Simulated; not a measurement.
# Cu4Pt4, a composed functional: a self-consistent calculation at fixed positions

Program: an electronic-structure code (development build), plane waves with its own PAW datasets. The cell is strained, with displaced atoms. It was generated, and needn't be a real material.

## Input

Lengths are in Å, energies in eV and positions fractional. Keys for the starting density, mixing and convergence are left out.

```yaml
crystal:
  lattice:
    - [3.820592, -0.016086, -0.006141]
    - [-0.104184, 7.676071, -0.043549]
    - [-0.083988, -0.116395, 7.591367]
  atoms:
    - { symbol: Cu, position: [0.980583, 0.960515, 0.017556] }
    - { symbol: Cu, position: [0.066177, 0.979494, 0.520273] }
    - { symbol: Cu, position: [0.974945, 0.479632, 0.935307] }
    - { symbol: Cu, position: [0.003934, 0.491825, 0.450368] }
    - { symbol: Pt, position: [0.611002, 0.262472, 0.264542] }
    - { symbol: Pt, position: [0.51832, 0.258459, 0.717894] }
    - { symbol: Pt, position: [0.433789, 0.744959, 0.242857] }
    - { symbol: Pt, position: [0.558572, 0.725868, 0.715625] }
kpoints:
  mp_grid: { grid: [5, 3, 3], shift: [0.0, 0.5, 0.0] }
magnetization:
  spin_polarized: false
scf:
  occupations: { method: fermi_dirac, width: 0.0866 }
  lower_state_search: "off"
hamiltonian:
  pseudopotentials: { kind: paw }
  xc:
    exchange: { pbe: { weight: 1.0, kappa: 1.235, mu: 0.1134 } }
    correlation: pbe
basis:
  ecutwfc: 420
```

## Result

- Free energy: -75719.0920 eV per cell, -9464.8865 eV per atom (its zero depends on the PAW datasets)
- Energy extrapolated to zero smearing: -75718.9309 eV per cell
- Valence electrons: 148
- k-points at the start of the run: 23
- Spin: not polarised

Electrons near each atom are the smooth valence density's integral over a sphere (radii in Å: Cu 1.40, Pt 1.40). The spheres may overlap, only waves up to 11 Å⁻¹ are summed, and the values aren't ionic charges.

| Atom | Electrons |
|---|---|
| Cu 1 | 17.79 |
| Cu 2 | 17.81 |
| Cu 3 | 17.84 |
| Cu 4 | 17.90 |
| Pt 5 | 16.46 |
| Pt 6 | 16.44 |
| Pt 7 | 16.46 |
| Pt 8 | 16.45 |

Long-wave Fourier components of the smooth valence density, as its integral over the cell times exp(-iG·r), in electrons:

| h k l | d, Å | Re | Im |
|---|---|---|---|
| 0 1 0 | 7.674 | -5.76 | 3.41 |
| 0 0 1 | 7.590 | -8.22 | 1.27 |
| 0 1 -1 | 5.454 | 0.00 | 5.28 |
| 0 1 1 | 5.341 | 2.14 | 0.21 |
| 0 2 0 | 3.837 | 9.19 | 16.1 |
| 1 0 0 | 3.820 | 14.9 | 6.93 |
| 0 0 2 | 3.795 | 5.14 | 4.01 |
| 0 2 -1 | 3.454 | 0.57 | 3.29 |
| 1 -1 0 | 3.444 | -8.63 | -9.41 |
| 0 1 -2 | 3.431 | 3.14 | 29.9 |
| 1 0 -1 | 3.430 | 8.56 | 9.55 |
| 0 2 1 | 3.396 | 5.86 | 8.19 |
| 1 1 0 | 3.395 | 12.1 | -5.69 |
| 1 0 1 | 3.394 | 2.85 | 7.25 |

This state isn't known to be the ground state.
